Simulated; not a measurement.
# Se4Cd4Tl4, r2SCAN: a self-consistent calculation at fixed positions

Program: an electronic-structure code (development build), plane waves with its own PAW datasets. The cell is a known structure type with other elements put in, at an estimated volume. It was generated, and needn't be a real material.

## Input

Lengths are in Å, energies in eV and positions fractional. Keys for the starting density, mixing and convergence are left out.

```yaml
crystal:
  lattice:
    - [7.701296, 0.0, 0.0]
    - [0.0, 4.777511, 0.0]
    - [0.0, 0.0, 8.95236]
  atoms:
    - { symbol: Se, position: [0.3179, 0.25, 0.1048] }
    - { symbol: Se, position: [0.1821, 0.75, 0.6048] }
    - { symbol: Se, position: [0.8179, 0.25, 0.3952] }
    - { symbol: Se, position: [0.6821, 0.75, 0.8952] }
    - { symbol: Cd, position: [0.6706, 0.25, 0.0822] }
    - { symbol: Cd, position: [0.8294, 0.75, 0.5822] }
    - { symbol: Cd, position: [0.1706, 0.25, 0.4178] }
    - { symbol: Cd, position: [0.3294, 0.75, 0.9178] }
    - { symbol: Tl, position: [0.5005, 0.25, 0.6772] }
    - { symbol: Tl, position: [0.9995, 0.75, 0.1772] }
    - { symbol: Tl, position: [0.0005, 0.25, 0.8228] }
    - { symbol: Tl, position: [0.4995, 0.75, 0.3228] }
kpoints:
  mp_grid: { grid: [3, 4, 2], shift: [0.0, 0.5, 0.5] }
magnetization:
  spin_polarized: false
scf:
  occupations: { method: fermi_dirac, width: 0.0532 }
  lower_state_search: "off"
hamiltonian:
  pseudopotentials: { kind: paw }
  xc: r2scan
basis:
  ecutwfc: 500
```

## Result

- Free energy: -100822.7954 eV per cell, -8401.8996 eV per atom (its zero depends on the PAW datasets)
- Energy extrapolated to zero smearing: -100822.7626 eV per cell
- Valence electrons: 196
- k-points at the start of the run: 4
- Spin: not polarised

Electrons near each atom are the smooth valence density's integral over a sphere (radii in Å: Se 1.40, Cd 1.40, Tl 1.40). The spheres may overlap, only waves up to 11 Å⁻¹ are summed, and the values aren't ionic charges.

| Atom | Electrons |
|---|---|
| Se 1 | 14.94 |
| Se 2 | 14.94 |
| Se 3 | 14.94 |
| Se 4 | 14.94 |
| Cd 5 | 18.61 |
| Cd 6 | 18.61 |
| Cd 7 | 18.61 |
| Cd 8 | 18.61 |
| Tl 9 | 11.17 |
| Tl 10 | 11.17 |
| Tl 11 | 11.17 |
| Tl 12 | 11.17 |

Long-wave Fourier components of the smooth valence density, as its integral over the cell times exp(-iG·r), in electrons:

| h k l | d, Å | Re | Im |
|---|---|---|---|
| 1 0 1 | 5.838 | -29.3 | 0.00 |
| 1 0 -1 | 5.838 | -29.3 | 0.00 |
| 0 0 2 | 4.476 | 23.8 | 0.00 |
| 0 1 1 | 4.215 | -30.7 | 0.00 |
| 0 1 -1 | 4.215 | 30.7 | 0.00 |
| 1 0 2 | 3.870 | 2.56 | 0.00 |
| 1 0 -2 | 3.870 | -2.56 | 0.00 |
| 2 0 0 | 3.851 | -32.0 | 0.00 |
| 1 1 1 | 3.697 | 10.9 | 0.00 |
| 1 1 -1 | 3.697 | 10.9 | 0.00 |
| 1 -1 1 | 3.697 | -10.9 | 0.00 |
| 1 -1 -1 | 3.697 | -10.9 | 0.00 |
| 2 0 1 | 3.537 | -2.24 | 0.00 |
| 2 0 -1 | 3.537 | 2.24 | 0.00 |

This state isn't known to be the ground state.
